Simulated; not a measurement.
# Rh8Lu4Si7, r2SCAN: a self-consistent calculation at fixed positions

Program: an electronic-structure code (development build), plane waves with its own PAW datasets. The cell is a crystal's, with a point defect. It was generated, and needn't be a real material.

## Input

Lengths are in Å, energies in eV and positions fractional. Keys for the starting density, mixing and convergence are left out.

```yaml
crystal:
  lattice:
    - [2.032353, 5.641747, 4.743785]
    - [8.117, -0.008318, 0.015143]
    - [2.017829, 2.168396, -5.087825]
  atoms:
    - { symbol: Rh, position: [0.371416, 0.445793, 0.864685] }
    - { symbol: Rh, position: [0.378082, 0.93614, 0.88086] }
    - { symbol: Rh, position: [0.883698, 0.185614, 0.37804] }
    - { symbol: Rh, position: [0.870867, 0.691644, 0.376147] }
    - { symbol: Rh, position: [0.120654, 0.318339, 0.620787] }
    - { symbol: Rh, position: [0.116706, 0.813327, 0.61904] }
    - { symbol: Rh, position: [0.621331, 0.064728, 0.128069] }
    - { symbol: Rh, position: [0.63013, 0.567079, 0.120445] }
    - { symbol: Lu, position: [0.995796, 0.007499, 0.995305] }
    - { symbol: Lu, position: [0.003613, 0.500862, 0.995233] }
    - { symbol: Lu, position: [0.498915, 0.247036, 0.499654] }
    - { symbol: Lu, position: [0.502619, 0.753874, 0.502173] }
    - { symbol: Si, position: [0.18064, 0.08808, 0.464366] }
    - { symbol: Si, position: [0.685615, 0.336232, 0.962149] }
    - { symbol: Si, position: [0.682183, 0.835318, 0.970525] }
    - { symbol: Si, position: [0.322561, 0.151388, 0.041842] }
    - { symbol: Si, position: [0.319722, 0.653917, 0.028701] }
    - { symbol: Si, position: [0.817292, 0.417383, 0.540437] }
    - { symbol: Si, position: [0.812647, 0.907365, 0.544526] }
kpoints:
  mp_grid: { grid: [3, 3, 4], shift: [0.0, 0.0, 0.0] }
magnetization:
  spin_polarized: false
scf:
  occupations: { method: gaussian, width: 0.0221 }
  lower_state_search: "off"
hamiltonian:
  pseudopotentials: { kind: paw }
  xc: r2scan
basis:
  ecutwfc: 500
```

## Result

- Free energy: -114786.8012 eV per cell, -6041.4106 eV per atom (its zero depends on the PAW datasets)
- Energy extrapolated to zero smearing: -114786.8004 eV per cell
- Valence electrons: 264
- k-points at the start of the run: 19
- Spin: not polarised

Electrons near each atom are the smooth valence density's integral over a sphere (radii in Å: Rh 1.40, Lu 1.40, Si 1.40). The spheres may overlap, only waves up to 11 Å⁻¹ are summed, and the values aren't ionic charges.

| Atom | Electrons |
|---|---|
| Rh 1 | 16.71 |
| Rh 2 | 16.94 |
| Rh 3 | 16.90 |
| Rh 4 | 16.71 |
| Rh 5 | 16.71 |
| Rh 6 | 16.74 |
| Rh 7 | 16.95 |
| Rh 8 | 16.92 |
| Lu 9 | 22.77 |
| Lu 10 | 22.78 |
| Lu 11 | 22.75 |
| Lu 12 | 22.77 |
| Si 13 | 4.34 |
| Si 14 | 4.13 |
| Si 15 | 4.42 |
| Si 16 | 4.30 |
| Si 17 | 4.23 |
| Si 18 | 4.25 |
| Si 19 | 4.26 |

Long-wave Fourier components of the smooth valence density, as its integral over the cell times exp(-iG·r), in electrons:

| h k l | d, Å | Re | Im |
|---|---|---|---|
| 0 1 0 | 7.145 | 3.41 | -0.89 |
| 1 0 0 | 7.051 | -0.11 | 3.92 |
| 1 1 0 | 6.231 | -3.47 | -3.15 |
| 0 1 1 | 5.446 | -3.66 | -1.63 |
| 0 0 1 | 5.295 | 1.44 | 2.30 |
| 1 0 -1 | 4.989 | -32.5 | -3.21 |
| 1 -1 -1 | 4.378 | -1.43 | 3.18 |
| 1 -1 0 | 4.317 | 1.94 | 2.02 |
| 1 1 1 | 4.245 | -0.25 | 2.01 |
| 1 1 -1 | 3.853 | 2.65 | -1.25 |
| 1 2 0 | 3.764 | 68.1 | -1.41 |
| 0 2 1 | 3.755 | 69.1 | -2.80 |
| 1 0 1 | 3.743 | 66.9 | -0.37 |
| 2 1 0 | 3.723 | 2.83 | -0.78 |

This state isn't known to be the ground state.
